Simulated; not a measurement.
# Co2N4C2, PBE: a self-consistent calculation at fixed positions

Program: an electronic-structure code (development build), plane waves with its own PAW datasets. The cell is strained, with displaced atoms. It was generated, and needn't be a real material.

## Input

Lengths are in Å, energies in eV and positions fractional. Keys for the starting density, mixing and convergence are left out.

```yaml
crystal:
  lattice:
    - [1.662059, 2.821287, -0.00811]
    - [-1.612861, 2.792882, -0.04253]
    - [0.100599, -0.085449, 9.673632]
  atoms:
    - { symbol: Co, position: [0.994332, 0.008221, 0.498024] }
    - { symbol: Co, position: [0.993517, 0.992603, 0.995895] }
    - { symbol: "N", position: [0.664248, 0.681553, 0.384256] }
    - { symbol: "N", position: [0.336903, 0.339011, 0.878185] }
    - { symbol: "N", position: [0.666401, 0.679461, 0.118649] }
    - { symbol: "N", position: [0.329832, 0.333442, 0.614903] }
    - { symbol: C, position: [0.648459, 0.673869, 0.248417] }
    - { symbol: C, position: [0.33949, 0.321128, 0.753405] }
kpoints:
  mp_grid: { grid: [6, 6, 2], shift: [0.0, 0.5, 0.5] }
magnetization:
  spin_polarized: false
scf:
  occupations: { method: fermi_dirac }
  lower_state_search: "off"
hamiltonian:
  pseudopotentials: { kind: paw }
  xc: pbe
basis:
  ecutwfc: 420
```

## Result

- Free energy: -12286.0341 eV per cell, -1535.7543 eV per atom (its zero depends on the PAW datasets)
- Energy extrapolated to zero smearing: -12285.9211 eV per cell
- Valence electrons: 62
- k-points at the start of the run: 36
- Spin: not polarised

Electrons near each atom are the smooth valence density's integral over a sphere (radii in Å: Co 1.39, N 1.02, C 1.06). The spheres may overlap, only waves up to 11 Å⁻¹ are summed, and the values aren't ionic charges.

| Atom | Electrons |
|---|---|
| Co 1 | 16.43 |
| Co 2 | 16.37 |
| N 3 | 5.11 |
| N 4 | 5.34 |
| N 5 | 5.21 |
| N 6 | 5.06 |
| C 7 | 4.84 |
| C 8 | 4.95 |

Long-wave Fourier components of the smooth valence density, as the integral over the cell of the density times exp(-iG·r), in electrons:

| h k l | d, Å | Re | Im |
|---|---|---|---|
| 0 0 1 | 9.671 | -0.10 | 0.27 |
| 0 0 2 | 4.835 | 25.2 | 1.20 |
| 0 0 3 | 3.224 | -0.78 | 0.42 |
| 1 0 0 | 2.850 | 15.6 | 0.81 |
| 0 1 0 | 2.807 | 16.4 | 0.22 |
| 1 1 0 | 2.806 | 15.5 | 1.10 |
| 1 0 1 | 2.741 | 10.4 | 0.42 |
| 1 0 -1 | 2.727 | -10.4 | -0.14 |
| 0 1 -1 | 2.715 | -10.8 | 1.41 |
| 1 1 -1 | 2.708 | 10.5 | 1.00 |
| 1 1 1 | 2.682 | -10.1 | 1.61 |
| 0 1 1 | 2.676 | 10.5 | 1.00 |
| 1 0 2 | 2.465 | 23.9 | 1.68 |
| 0 1 -2 | 2.456 | 23.3 | -0.70 |

This state isn't known to be the ground state. Spin polarisation was switched off, and a magnetic state may lie much lower.
